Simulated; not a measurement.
# Ir2Ni2, PBE: a self-consistent calculation at fixed positions

Program: an electronic-structure code (development build), plane waves with its own PAW datasets. The cell is a known structure type with other elements put in, at an estimated volume, with no exact symmetry. It was generated, and needn't be a real material.

## Input

Lengths are in Å, energies in eV and positions fractional. Keys for the starting density, mixing and convergence are left out.

```yaml
crystal:
  lattice:
    - [5.741782, 0.036406, 0.132356]
    - [0.018203, 2.990418, 0.079811]
    - [0.066178, 0.079811, 3.009867]
  atoms:
    - { symbol: Ir, position: [0.258035, 0.52307, 0.492233] }
    - { symbol: Ni, position: [0.4909675, 0.998318, 0.000993], spin: 1.85, spin_axis: [0.0, 0.0, 1.0] }
    - { symbol: Ir, position: [0.758035, 0.52307, 0.492233] }
    - { symbol: Ni, position: [0.9909675, 0.998318, 0.000993], spin: 1.85, spin_axis: [0.84961, 0.0, 0.5274] }
kpoints:
  mp_grid: { grid: [3, 6, 6], shift: [0.0, 0.5, 0.5] }
magnetization:
  noncollinear: true
  spin_orbit: false
scf:
  occupations: { method: cold, width: 0.168 }
hamiltonian:
  pseudopotentials: { kind: paw }
  xc: pbe
basis:
  ecutwfc: 420
```

## Result

The moments were held by a constraint that the input above leaves out: spin_locking {"lock_directions": true}.

- Free energy: -35549.2292 eV per cell, -8887.3073 eV per atom (its zero depends on the PAW datasets)
- Energy extrapolated to zero smearing: -35549.2300 eV per cell
- Valence electrons: 70
- k-points at the start of the run: 54
- Spin: spinor wavefunctions, with every site's spin moment under 0.01 μB

Electrons near each atom are the smooth valence density's integral over a sphere (radii in Å: Ir 1.40, Ni 1.38). The spheres may overlap, only waves up to 11 Å⁻¹ are summed, and the values aren't ionic charges.

| Atom | Electrons |
|---|---|
| Ir 1 | 16.06 |
| Ni 2 | 18.08 |
| Ir 3 | 16.06 |
| Ni 4 | 18.08 |

Long-wave Fourier components of the smooth valence density, as its integral over the cell times exp(-iG·r), in electrons:

| h k l | d, Å | Re | Im |
|---|---|---|---|
| 0 0 1 | 3.004 | 7.42 | -1.15 |
| 0 1 0 | 2.987 | 7.63 | 3.16 |
| 2 0 0 | 2.869 | 7.62 | 4.95 |
| 0 1 1 | 2.176 | 35.3 | -1.16 |
| 2 0 1 | 2.123 | 34.3 | 1.70 |
| 2 1 0 | 2.080 | 33.1 | -0.27 |
| 0 1 -1 | 2.064 | 33.1 | -1.93 |
| 2 -1 0 | 2.058 | 33.1 | 2.72 |
| 2 0 -1 | 2.030 | 32.4 | 0.80 |
| 2 1 1 | 1.768 | 9.89 | 3.94 |
| 2 -1 -1 | 1.701 | 9.77 | 2.01 |
| 2 -1 1 | 1.694 | 9.84 | 0.97 |
| 2 1 -1 | 1.657 | 10.1 | 4.46 |
| 0 0 2 | 1.502 | 21.5 | 0.37 |
